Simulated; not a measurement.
# Li8S16Ga8, a composed functional: a self-consistent calculation at fixed positions

Program: an electronic-structure code (development build), plane waves with its own PAW datasets. The cell is a crystal's, with a point defect. It was generated, and needn't be a real material.

## Input

Lengths are in Å, energies in eV and positions fractional. Keys for the starting density, mixing and convergence are left out.

```yaml
crystal:
  lattice:
    - [6.506795, -0.000222, -0.00031]
    - [-0.000268, 7.859854, -0.004034]
    - [-0.000594, -0.006393, 12.403556]
  atoms:
    - { symbol: Li, position: [0.387796, 0.167483, 0.066389] }
    - { symbol: Li, position: [0.402262, 0.125483, 0.574564] }
    - { symbol: Li, position: [0.544148, 0.853594, 0.298553] }
    - { symbol: Li, position: [0.594212, 0.853501, 0.814096] }
    - { symbol: S, position: [0.05169, 0.655094, 0.325723] }
    - { symbol: Li, position: [0.101519, 0.640385, 0.811379] }
    - { symbol: Li, position: [0.945011, 0.333784, 0.050495] }
    - { symbol: Li, position: [0.917549, 0.33927, 0.562234] }
    - { symbol: Ga, position: [0.052286, 0.104382, 0.301088] }
    - { symbol: Ga, position: [0.068028, 0.143969, 0.806939] }
    - { symbol: Ga, position: [0.92013, 0.879178, 0.058865] }
    - { symbol: Ga, position: [0.920066, 0.909714, 0.543392] }
    - { symbol: Ga, position: [0.467701, 0.624851, 0.058301] }
    - { symbol: Ga, position: [0.408125, 0.642849, 0.548561] }
    - { symbol: Ga, position: [0.571239, 0.379038, 0.294636] }
    - { symbol: Ga, position: [0.589445, 0.39315, 0.812568] }
    - { symbol: S, position: [0.116621, 0.634422, 0.998567] }
    - { symbol: S, position: [0.101212, 0.647988, 0.501049] }
    - { symbol: S, position: [0.902048, 0.360706, 0.254436] }
    - { symbol: S, position: [0.882438, 0.376351, 0.767962] }
    - { symbol: S, position: [0.398666, 0.130139, 0.256241] }
    - { symbol: Li, position: [0.398742, 0.137908, 0.746954] }
    - { symbol: S, position: [0.595514, 0.871329, 0.003452] }
    - { symbol: S, position: [0.603154, 0.883317, 0.485122] }
    - { symbol: S, position: [0.079959, 0.131209, 0.49704] }
    - { symbol: S, position: [0.079157, 0.126855, 0.997867] }
    - { symbol: S, position: [0.950931, 0.865902, 0.254036] }
    - { symbol: S, position: [0.952992, 0.88394, 0.738408] }
    - { symbol: S, position: [0.415806, 0.613934, 0.245694] }
    - { symbol: S, position: [0.414329, 0.625689, 0.740701] }
    - { symbol: S, position: [0.548494, 0.362469, 0.483368] }
    - { symbol: S, position: [0.555123, 0.379524, 0.997983] }
kpoints:
  mp_grid: { grid: [3, 3, 2], shift: [0.5, 0.0, 0.5] }
magnetization:
  spin_polarized: false
scf:
  occupations: { method: gaussian, width: 0.0668 }
  lower_state_search: "off"
hamiltonian:
  pseudopotentials: { kind: paw }
  xc: { exchange: { slater: 0.17, rpw86: 0.83 }, correlation: lyp }
basis:
  ecutwfc: 420
```

## Result

- Free energy: -46482.4689 eV per cell, -1452.5772 eV per atom (its zero depends on the PAW datasets)
- Energy extrapolated to zero smearing: -46482.4598 eV per cell
- Valence electrons: 224
- k-points at the start of the run: 9
- Spin: not polarised

Electrons near each atom are the smooth valence density's integral over a sphere (radii in Å: Li 1.40, S 1.32, Ga 1.40). The spheres may overlap, only waves up to 11 Å⁻¹ are summed, and the values aren't ionic charges.

| Atom | Electrons |
|---|---|
| Li 1 | 3.22 |
| Li 2 | 2.85 |
| Li 3 | 3.07 |
| Li 4 | 2.85 |
| S 5 | 5.58 |
| Li 6 | 3.13 |
| Li 7 | 3.21 |
| Li 8 | 2.91 |
| Ga 9 | 12.43 |
| Ga 10 | 12.25 |
| Ga 11 | 12.20 |
| Ga 12 | 12.42 |
| Ga 13 | 12.42 |
| Ga 14 | 12.27 |
| Ga 15 | 12.43 |
| Ga 16 | 12.56 |
| S 17 | 5.34 |
| S 18 | 5.58 |
| S 19 | 5.40 |
| S 20 | 5.66 |
| S 21 | 5.43 |
| Li 22 | 2.80 |
| S 23 | 5.46 |
| S 24 | 5.40 |
| S 25 | 5.56 |
| S 26 | 5.50 |
| S 27 | 5.78 |
| S 28 | 5.36 |
| S 29 | 5.50 |
| S 30 | 5.41 |
| S 31 | 5.33 |
| S 32 | 5.53 |

Long-wave Fourier components of the smooth valence density, as the integral over the cell of the density times exp(-iG·r), in electrons:

| h k l | d, Å | Re | Im |
|---|---|---|---|
| 0 0 1 | 12.404 | -0.37 | -8.72 |
| 0 1 0 | 7.860 | -0.68 | 3.10 |
| 0 1 -1 | 6.642 | -7.32 | 0.00 |
| 0 1 1 | 6.636 | -3.02 | -5.31 |
| 1 0 0 | 6.507 | 4.91 | 0.71 |
| 0 0 2 | 6.202 | 1.56 | 5.20 |
| 1 0 -1 | 5.762 | -3.00 | 2.28 |
| 1 0 1 | 5.762 | -3.80 | 5.44 |
| 1 -1 0 | 5.012 | 49.2 | 4.41 |
| 1 1 0 | 5.012 | 55.2 | -2.34 |
| 0 1 -2 | 4.871 | -21.3 | 38.2 |
| 0 1 2 | 4.866 | 33.1 | 30.3 |
| 1 -1 1 | 4.648 | 0.12 | -4.12 |
| 1 1 -1 | 4.648 | -8.00 | -5.75 |

This state isn't known to be the ground state.
